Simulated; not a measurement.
# Hg4Se4Pd4Au4, r2SCAN: a self-consistent calculation at fixed positions

Program: an electronic-structure code (development build), plane waves with its own PAW datasets. The cell is a known structure type with other elements put in, at an estimated volume. It was generated, and needn't be a real material.

## Input

Lengths are in Å, energies in eV and positions fractional. Keys for the starting density, mixing and convergence are left out.

```yaml
crystal:
  lattice:
    - [6.685341, 0.0, 0.0]
    - [0.0, 12.280236, 0.0]
    - [0.0, 0.0, 4.093958]
  atoms:
    - { symbol: Hg, position: [0.10824, 0.2606, 0.0] }
    - { symbol: Hg, position: [0.89176, 0.7394, 0.0] }
    - { symbol: Hg, position: [0.60824, 0.2394, 0.0] }
    - { symbol: Hg, position: [0.39176, 0.7606, 0.0] }
    - { symbol: Se, position: [0.3394, 0.1118, 0.0] }
    - { symbol: Se, position: [0.6606, 0.8882, 0.0] }
    - { symbol: Se, position: [0.8394, 0.3882, 0.0] }
    - { symbol: Se, position: [0.1606, 0.6118, 0.0] }
    - { symbol: Pd, position: [0.2445, 0.0461, 0.5] }
    - { symbol: Pd, position: [0.7555, 0.9539, 0.5] }
    - { symbol: Pd, position: [0.7445, 0.4539, 0.5] }
    - { symbol: Pd, position: [0.2555, 0.5461, 0.5] }
    - { symbol: Au, position: [0.3545, 0.3767, 0.5] }
    - { symbol: Au, position: [0.6455, 0.6233, 0.5] }
    - { symbol: Au, position: [0.8545, 0.1233, 0.5] }
    - { symbol: Au, position: [0.1455, 0.8767, 0.5] }
kpoints:
  mp_grid: { grid: [3, 2, 5], shift: [0.5, 0.5, 0.0] }
magnetization:
  spin_polarized: false
scf:
  occupations: { method: gaussian, width: 0.012 }
  lower_state_search: "off"
hamiltonian:
  pseudopotentials: { kind: paw }
  xc: r2scan
basis:
  ecutwfc: 500
```

## Result

- Free energy: -157809.5247 eV per cell, -9863.0953 eV per atom (its zero depends on the PAW datasets)
- Energy extrapolated to zero smearing: -157809.5229 eV per cell
- Valence electrons: 292
- k-points at the start of the run: 6
- Spin: not polarised

Electrons near each atom are the smooth valence density's integral over a sphere (radii in Å: Hg 1.40, Se 1.40, Pd 1.40, Au 1.40). The spheres may overlap, only waves up to 11 Å⁻¹ are summed, and the values aren't ionic charges.

| Atom | Electrons |
|---|---|
| Hg 1 | 18.78 |
| Hg 2 | 18.78 |
| Hg 3 | 18.78 |
| Hg 4 | 18.78 |
| Se 5 | 15.59 |
| Se 6 | 15.59 |
| Se 7 | 15.59 |
| Se 8 | 15.59 |
| Pd 9 | 17.88 |
| Pd 10 | 17.88 |
| Pd 11 | 17.88 |
| Pd 12 | 17.88 |
| Au 13 | 18.12 |
| Au 14 | 18.12 |
| Au 15 | 18.12 |
| Au 16 | 18.12 |

Long-wave Fourier components of the smooth valence density, as its integral over the cell times exp(-iG·r), in electrons:

| h k l | d, Å | Re | Im |
|---|---|---|---|
| 0 2 0 | 6.140 | -4.97 | 0.00 |
| 1 1 0 | 5.872 | 4.38 | 0.00 |
| 1 -1 0 | 5.872 | 4.38 | 0.00 |
| 1 2 0 | 4.522 | -22.7 | 0.00 |
| 1 -2 0 | 4.522 | 22.7 | 0.00 |
| 0 0 1 | 4.094 | -2.66 | 0.00 |
| 1 3 0 | 3.491 | 0.58 | 0.00 |
| 1 -3 0 | 3.491 | 0.58 | 0.00 |
| 0 2 1 | 3.406 | -90.5 | 0.00 |
| 0 2 -1 | 3.406 | -90.5 | 0.00 |
| 1 1 1 | 3.358 | -45.7 | 0.00 |
| 1 1 -1 | 3.358 | -45.7 | 0.00 |
| 1 -1 1 | 3.358 | -45.7 | 0.00 |
| 1 -1 -1 | 3.358 | -45.7 | 0.00 |

This state isn't known to be the ground state.
